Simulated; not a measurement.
# Ba2MgTaB6, PBE0: a self-consistent calculation at fixed positions

Program: an electronic-structure code (development build), plane waves with its own PAW datasets. The cell is a known structure type with other elements put in, at an estimated volume. It was generated, and needn't be a real material.

## Input

Lengths are in Å, energies in eV and positions fractional. Keys for the starting density, mixing and convergence are left out.

```yaml
crystal:
  lattice:
    - [0.0, 4.138433, 4.138433]
    - [4.138433, 0.0, 4.138433]
    - [4.138433, 4.138433, 0.0]
  atoms:
    - { symbol: Ba, position: [0.25, 0.25, 0.25] }
    - { symbol: Ba, position: [0.75, 0.75, 0.75] }
    - { symbol: Mg, position: [0.0, 0.0, 0.0] }
    - { symbol: Ta, position: [0.5, 0.5, 0.5] }
    - { symbol: B, position: [0.75, 0.25, 0.25] }
    - { symbol: B, position: [0.25, 0.75, 0.25] }
    - { symbol: B, position: [0.25, 0.75, 0.75] }
    - { symbol: B, position: [0.75, 0.25, 0.75] }
    - { symbol: B, position: [0.25, 0.25, 0.75] }
    - { symbol: B, position: [0.75, 0.75, 0.25] }
kpoints:
  mp_grid: { grid: [2, 2, 2], shift: [0, 0, 0] }
magnetization:
  spin_polarized: false
scf:
  occupations: { method: fermi_dirac }
hamiltonian:
  pseudopotentials: { kind: paw }
  xc: pbe0
basis:
  ecutwfc: 420
```

## Result

The hybrid ran on the mesh above. Its free energy and density were then corrected to a 4×4×4 mesh, by adding the change that a PBE run showed between the two meshes.

- Free energy: -24682.6269 eV per cell, -2468.2627 eV per atom (its zero depends on the PAW datasets)
- Valence electrons: 61
- k-points at the start of the run: 3
- Spin: not polarised

Electrons near each atom are the smooth valence density's integral over a sphere (radii in Å: Ba 1.40, Mg 1.40, Ta 1.40, B 1.15). The spheres may overlap, only waves up to 11 Å⁻¹ are summed, and the values aren't ionic charges.

| Atom | Electrons |
|---|---|
| Ba 1 | 7.59 |
| Ba 2 | 7.59 |
| Mg 3 | 10.31 |
| Ta 4 | 12.36 |
| B 5 | 2.63 |
| B 6 | 2.63 |
| B 7 | 2.63 |
| B 8 | 2.63 |
| B 9 | 2.63 |
| B 10 | 2.63 |

Long-wave Fourier components of the smooth valence density, as its integral over the cell times exp(-iG·r), in electrons:

| h k l | d, Å | Re | Im |
|---|---|---|---|
| 0 0 1 | 4.779 | -1.32 | 0.00 |
| 0 1 0 | 4.779 | -1.32 | 0.00 |
| 1 0 0 | 4.779 | -1.32 | 0.00 |
| 1 1 1 | 4.779 | -1.32 | 0.00 |
| 0 1 1 | 4.138 | 10.0 | 0.00 |
| 1 0 1 | 4.138 | 10.0 | 0.00 |
| 1 1 0 | 4.138 | 10.0 | 0.00 |
| 0 1 -1 | 2.926 | 17.6 | 0.00 |
| 1 0 -1 | 2.926 | 17.6 | 0.00 |
| 1 1 2 | 2.926 | 17.6 | 0.00 |
| 1 2 1 | 2.926 | 17.6 | 0.00 |
| 1 -1 0 | 2.926 | 17.6 | 0.00 |
| 2 1 1 | 2.926 | 17.6 | 0.00 |
| 0 1 2 | 2.496 | 1.43 | 0.00 |

This state isn't known to be the ground state.
